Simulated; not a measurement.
# In2Fe2O6, r2SCAN: a self-consistent calculation at fixed positions

Program: an electronic-structure code (development build), plane waves with its own PAW datasets. The cell matches entry 2009424 of the Crystallography Open Database, at 0.991 times its volume per atom.

## Input

Lengths are in Å, energies in eV and positions fractional. Keys for the starting density, mixing and convergence are left out.

```yaml
crystal:
  lattice:
    - [3.316418, 0.0, 0.0]
    - [-1.658209, 2.872106, 0.0]
    - [0.0, 0.0, 12.136276]
  atoms:
    - { symbol: In, position: [0.0, 0.0, 0.0] }
    - { symbol: In, position: [0.0, 0.0, 0.5] }
    - { symbol: Fe, position: [0.66667, 0.33333, 0.25] }
    - { symbol: Fe, position: [0.33333, 0.66667, 0.75] }
    - { symbol: O, position: [0.66667, 0.33333, 0.085] }
    - { symbol: O, position: [0.33333, 0.66667, 0.585] }
    - { symbol: O, position: [0.66667, 0.33333, 0.415] }
    - { symbol: O, position: [0.33333, 0.66667, 0.915] }
    - { symbol: O, position: [0.0, 0.0, 0.25] }
    - { symbol: O, position: [0.0, 0.0, 0.75] }
kpoints:
  mp_grid: { grid: [6, 6, 2], shift: [0.0, 0.0, 0.0] }
magnetization:
  spin_polarized: false
scf:
  occupations: { method: fermi_dirac }
  lower_state_search: "off"
hamiltonian:
  pseudopotentials: { kind: paw }
  xc: r2scan
basis:
  ecutwfc: 500
```

## Result

- Free energy: -23604.5433 eV per cell, -2360.4543 eV per atom (its zero depends on the PAW datasets)
- Energy extrapolated to zero smearing: -23604.3650 eV per cell
- Valence electrons: 94
- k-points at the start of the run: 14
- Spin: not polarised

Electrons near each atom are the smooth valence density's integral over a sphere (radii in Å: In 1.40, Fe 1.40, O 0.95). The spheres may overlap, only waves up to 11 Å⁻¹ are summed, and the values aren't ionic charges.

| Atom | Electrons |
|---|---|
| In 1 | 11.63 |
| In 2 | 11.63 |
| Fe 3 | 16.20 |
| Fe 4 | 16.20 |
| O 5 | 5.74 |
| O 6 | 5.74 |
| O 7 | 5.74 |
| O 8 | 5.74 |
| O 9 | 5.68 |
| O 10 | 5.68 |

Long-wave Fourier components of the smooth valence density, as its integral over the cell times exp(-iG·r), in electrons:

| h k l | d, Å | Re | Im |
|---|---|---|---|
| 0 0 2 | 6.068 | -7.12 | 0.00 |
| 0 0 4 | 3.034 | 36.9 | 0.00 |
| 0 1 0 | 2.872 | 3.40 | 0.00 |
| 1 0 0 | 2.872 | 3.40 | 0.00 |
| 1 -1 0 | 2.872 | 3.40 | 0.00 |
| 0 1 1 | 2.795 | -26.4 | 0.00 |
| 0 1 -1 | 2.795 | 26.4 | 0.00 |
| 1 0 1 | 2.795 | 26.4 | 0.00 |
| 1 0 -1 | 2.795 | -26.4 | 0.00 |
| 1 -1 1 | 2.795 | -26.4 | 0.00 |
| 1 -1 -1 | 2.795 | 26.4 | 0.00 |
| 0 1 2 | 2.596 | 11.6 | 0.00 |
| 0 1 -2 | 2.596 | 11.6 | 0.00 |
| 1 0 2 | 2.596 | 11.6 | 0.00 |

This state isn't known to be the ground state.
